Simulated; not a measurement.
# Sc2Ag3Sn3, PBE: a self-consistent calculation at fixed positions

Program: an electronic-structure code (development build), plane waves with its own PAW datasets. The cell is a crystal's, with a point defect. It was generated, and needn't be a real material.

## Input

Lengths are in Å, energies in eV and positions fractional. Keys for the starting density, mixing and convergence are left out.

```yaml
crystal:
  lattice:
    - [3.515356, 6.155902, 0.095458]
    - [-3.683588, 6.25303, 0.014618]
    - [0.049529, 0.038938, 4.348364]
  atoms:
    - { symbol: Sc, position: [0.576006, 0.43286, 0.494888] }
    - { symbol: Sc, position: [0.432683, 0.00373, 0.493491] }
    - { symbol: Ag, position: [0.240771, 0.750297, 0.013529] }
    - { symbol: Ag, position: [0.75739, 0.007047, 0.005323] }
    - { symbol: Ag, position: [0.012804, 0.234696, 0.99966] }
    - { symbol: Sn, position: [0.667524, 0.666752, 0.001852] }
    - { symbol: Sn, position: [0.347501, 0.33328, 0.999991] }
    - { symbol: Sn, position: [0.001922, 0.991095, 0.505387] }
kpoints:
  mp_grid: { grid: [3, 3, 4], shift: [0.5, 0.0, 0.0] }
magnetization:
  spin_polarized: false
scf:
  occupations: { method: fermi_dirac }
  lower_state_search: "off"
hamiltonian:
  pseudopotentials: { kind: paw }
  xc: pbe
basis:
  ecutwfc: 420
```

## Result

- Free energy: -45117.5116 eV per cell, -5639.6890 eV per atom (its zero depends on the PAW datasets)
- Energy extrapolated to zero smearing: -45117.4278 eV per cell
- Valence electrons: 121
- k-points at the start of the run: 19
- Spin: not polarised

Electrons near each atom are the smooth valence density's integral over a sphere (radii in Å: Sc 1.40, Ag 1.40, Sn 1.40). The spheres may overlap, only waves up to 11 Å⁻¹ are summed, and the values aren't ionic charges.

| Atom | Electrons |
|---|---|
| Sc 1 | 9.40 |
| Sc 2 | 9.37 |
| Ag 3 | 18.15 |
| Ag 4 | 18.18 |
| Ag 5 | 18.08 |
| Sn 6 | 12.32 |
| Sn 7 | 12.37 |
| Sn 8 | 12.36 |

Long-wave Fourier components of the smooth valence density, as its integral over the cell times exp(-iG·r), in electrons:

| h k l | d, Å | Re | Im |
|---|---|---|---|
| 0 1 0 | 6.299 | 19.5 | -4.06 |
| 1 1 0 | 6.202 | 20.4 | -2.19 |
| 1 0 0 | 6.152 | 1.17 | -0.45 |
| 0 0 1 | 4.347 | 40.6 | -2.17 |
| 1 2 0 | 3.628 | 1.87 | 21.5 |
| 1 0 1 | 3.599 | 8.40 | -0.06 |
| 1 -1 0 | 3.598 | 14.5 | 17.0 |
| 0 1 -1 | 3.596 | -4.97 | 2.13 |
| 1 1 1 | 3.591 | -2.64 | 3.06 |
| 0 1 1 | 3.560 | -2.53 | 1.73 |
| 2 1 0 | 3.543 | 13.2 | -18.6 |
| 1 1 -1 | 3.530 | -3.20 | 4.66 |
| 1 0 -1 | 3.503 | 9.56 | -1.63 |
| 0 2 0 | 3.150 | -2.18 | 1.87 |

This state isn't known to be the ground state.
